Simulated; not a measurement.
# In2Sb4S8Br2, r2SCAN: a self-consistent calculation at fixed positions

Program: an electronic-structure code (development build), plane waves with its own PAW datasets. The cell is a known structure type with other elements put in, then strained and with its atoms displaced. It was generated, and needn't be a real material.

## Input

Lengths are in Å, energies in eV and positions fractional. Keys for the starting density, mixing and convergence are left out.

```yaml
crystal:
  lattice:
    - [0.012065, 3.831825, -0.003394]
    - [10.074052, -1.884436, -0.06052]
    - [-4.339973, 1.911086, -10.128424]
  atoms:
    - { symbol: In, position: [0.307127, 0.11093, 0.446226] }
    - { symbol: In, position: [0.652251, 0.897874, 0.570507] }
    - { symbol: Sb, position: [0.04968, 0.319042, 0.221365] }
    - { symbol: Sb, position: [0.954672, 0.693961, 0.786119] }
    - { symbol: Sb, position: [0.73287, 0.296942, 0.909012] }
    - { symbol: Sb, position: [0.285136, 0.690826, 0.097455] }
    - { symbol: S, position: [0.239683, 0.07734, 0.652089] }
    - { symbol: S, position: [0.780025, 0.930276, 0.341682] }
    - { symbol: S, position: [0.352037, 0.523998, 0.884384] }
    - { symbol: S, position: [0.669306, 0.478505, 0.116923] }
    - { symbol: S, position: [0.1141, 0.17611, 0.961563] }
    - { symbol: S, position: [0.858684, 0.836794, 0.030902] }
    - { symbol: S, position: [0.440204, 0.141005, 0.208407] }
    - { symbol: S, position: [0.53567, 0.864216, 0.792991] }
    - { symbol: Br, position: [0.945523, 0.321233, 0.52705] }
    - { symbol: Br, position: [0.12827, 0.685425, 0.462715] }
kpoints:
  mp_grid: { grid: [5, 2, 2], shift: [0.0, 0.5, 0.5] }
magnetization:
  spin_polarized: false
scf:
  occupations: { method: fermi_dirac }
  lower_state_search: "off"
hamiltonian:
  pseudopotentials: { kind: paw }
  xc: r2scan
basis:
  ecutwfc: 500
```

## Result

- Free energy: -50059.5433 eV per cell, -3128.7215 eV per atom (its zero depends on the PAW datasets)
- Energy extrapolated to zero smearing: -50059.5432 eV per cell
- Valence electrons: 148
- k-points at the start of the run: 10
- Spin: not polarised

Electrons near each atom are the smooth valence density's integral over a sphere (radii in Å: In 1.40, Sb 1.40, S 1.32, Br 1.40). The spheres may overlap, only waves up to 11 Å⁻¹ are summed, and the values aren't ionic charges.

| Atom | Electrons |
|---|---|
| In 1 | 11.47 |
| In 2 | 11.41 |
| Sb 3 | 12.87 |
| Sb 4 | 12.93 |
| Sb 5 | 13.16 |
| Sb 6 | 13.00 |
| S 7 | 5.44 |
| S 8 | 5.33 |
| S 9 | 5.41 |
| S 10 | 5.42 |
| S 11 | 5.41 |
| S 12 | 5.28 |
| S 13 | 5.28 |
| S 14 | 5.34 |
| Br 15 | 6.15 |
| Br 16 | 6.11 |

Long-wave Fourier components of the smooth valence density, as its integral over the cell times exp(-iG·r), in electrons:

| h k l | d, Å | Re | Im |
|---|---|---|---|
| 0 0 1 | 10.153 | 9.70 | 0.24 |
| 0 1 0 | 9.287 | 5.27 | -0.79 |
| 0 1 -1 | 8.754 | -11.7 | -1.95 |
| 0 1 1 | 5.819 | -40.8 | 3.45 |
| 0 1 -2 | 5.431 | -4.29 | -1.63 |
| 0 0 2 | 5.077 | 9.09 | 0.12 |
| 0 2 -1 | 5.026 | -18.0 | 0.84 |
| 0 2 0 | 4.644 | -28.4 | 0.00 |
| 0 2 -2 | 4.377 | -2.49 | 1.20 |
| 0 1 2 | 3.867 | 18.8 | -2.44 |
| 1 0 0 | 3.747 | 9.84 | -2.58 |
| 1 -1 1 | 3.740 | 6.06 | -0.47 |
| 0 2 1 | 3.712 | -16.0 | -1.02 |
| 0 1 -3 | 3.672 | -22.4 | -1.46 |

This state isn't known to be the ground state.
